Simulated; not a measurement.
# Pd2Ga4Tm2, r2SCAN +U: a self-consistent calculation at fixed positions

Program: an electronic-structure code (development build), plane waves with its own PAW datasets. The cell is strained, with displaced atoms. It was generated, and needn't be a real material.

## Input

Lengths are in Å, energies in eV and positions fractional. Keys for the starting density, mixing and convergence are left out.

```yaml
crystal:
  lattice:
    - [4.387113, -0.044067, -0.036342]
    - [2.244056, -4.808582, 0.004046]
    - [0.054872, 0.029272, -6.476427]
  atoms:
    - { symbol: Pd, position: [0.807114, 0.410361, 0.706956] }
    - { symbol: Pd, position: [0.186973, 0.584208, 0.280885] }
    - { symbol: Ga, position: [0.3878, 0.254399, 0.942398] }
    - { symbol: Ga, position: [0.616734, 0.742787, 0.433814] }
    - { symbol: Ga, position: [0.584823, 0.768661, 0.078468] }
    - { symbol: Ga, position: [0.401487, 0.267711, 0.581323] }
    - { symbol: Tm, position: [0.151446, 0.807204, 0.765845] }
    - { symbol: Tm, position: [0.958059, 0.158336, 0.246431] }
kpoints:
  mp_grid: { grid: [5, 4, 3], shift: [0.5, 0.0, 0.0] }
magnetization:
  spin_polarized: false
scf:
  occupations: { method: fermi_dirac }
hamiltonian:
  pseudopotentials: { kind: paw }
  xc: r2scan
  hubbard:
    projectors: all-electron-ortho-atomic
    sites:
      - { species: Pd, l: d, u_eff: 3.14 }
      - { species: Tm, l: f, u_eff: 2.77 }
basis:
  ecutwfc: 500
```

## Result

- Free energy: -54977.0184 eV per cell, -6872.1273 eV per atom (its zero depends on the PAW datasets)
- Energy extrapolated to zero smearing: -54976.8694 eV per cell
- Valence electrons: 134
- k-points at the start of the run: 31
- Spin: not polarised

Electrons near each atom are the smooth valence density's integral over a sphere (radii in Å: Pd 1.40, Ga 1.40, Tm 1.40). The spheres may overlap, only waves up to 11 Å⁻¹ are summed, and the values aren't ionic charges.

| Atom | Electrons |
|---|---|
| Pd 1 | 17.71 |
| Pd 2 | 17.68 |
| Ga 3 | 12.31 |
| Ga 4 | 12.53 |
| Ga 5 | 12.37 |
| Ga 6 | 12.53 |
| Tm 7 | 20.99 |
| Tm 8 | 20.97 |

Eigenvalues of the Hubbard occupation matrices (for one spin):

- Pd 1 4d: 0.91 0.93 0.94 0.95 0.96
- Pd 2 4d: 0.91 0.93 0.94 0.95 0.96
- Tm 7 4f: 0.33 0.99 0.99 1.00 1.00 1.00 1.00
- Tm 8 4f: 0.32 0.99 0.99 0.99 1.00 1.00 1.00

Long-wave Fourier components of the smooth valence density, as its integral over the cell times exp(-iG·r), in electrons:

| h k l | d, Å | Re | Im |
|---|---|---|---|
| 0 0 1 | 6.476 | -4.64 | -0.79 |
| 0 1 0 | 4.786 | -9.25 | 1.45 |
| 1 1 0 | 4.019 | 11.2 | -6.46 |
| 1 0 0 | 3.956 | 5.12 | -10.4 |
| 0 1 -1 | 3.866 | 8.55 | 4.95 |
| 0 1 1 | 3.832 | 8.35 | -3.23 |
| 1 1 1 | 3.433 | -4.72 | 6.19 |
| 1 0 1 | 3.405 | 3.14 | -11.5 |
| 1 1 -1 | 3.397 | 4.22 | -4.54 |
| 1 0 -1 | 3.348 | -6.42 | 1.89 |
| 0 0 2 | 3.238 | -31.0 | -1.90 |
| 0 1 -2 | 2.693 | 11.9 | -3.04 |
| 0 1 2 | 2.670 | -6.33 | -0.32 |
| 1 2 0 | 2.606 | 12.8 | -3.19 |

This state isn't known to be the ground state.
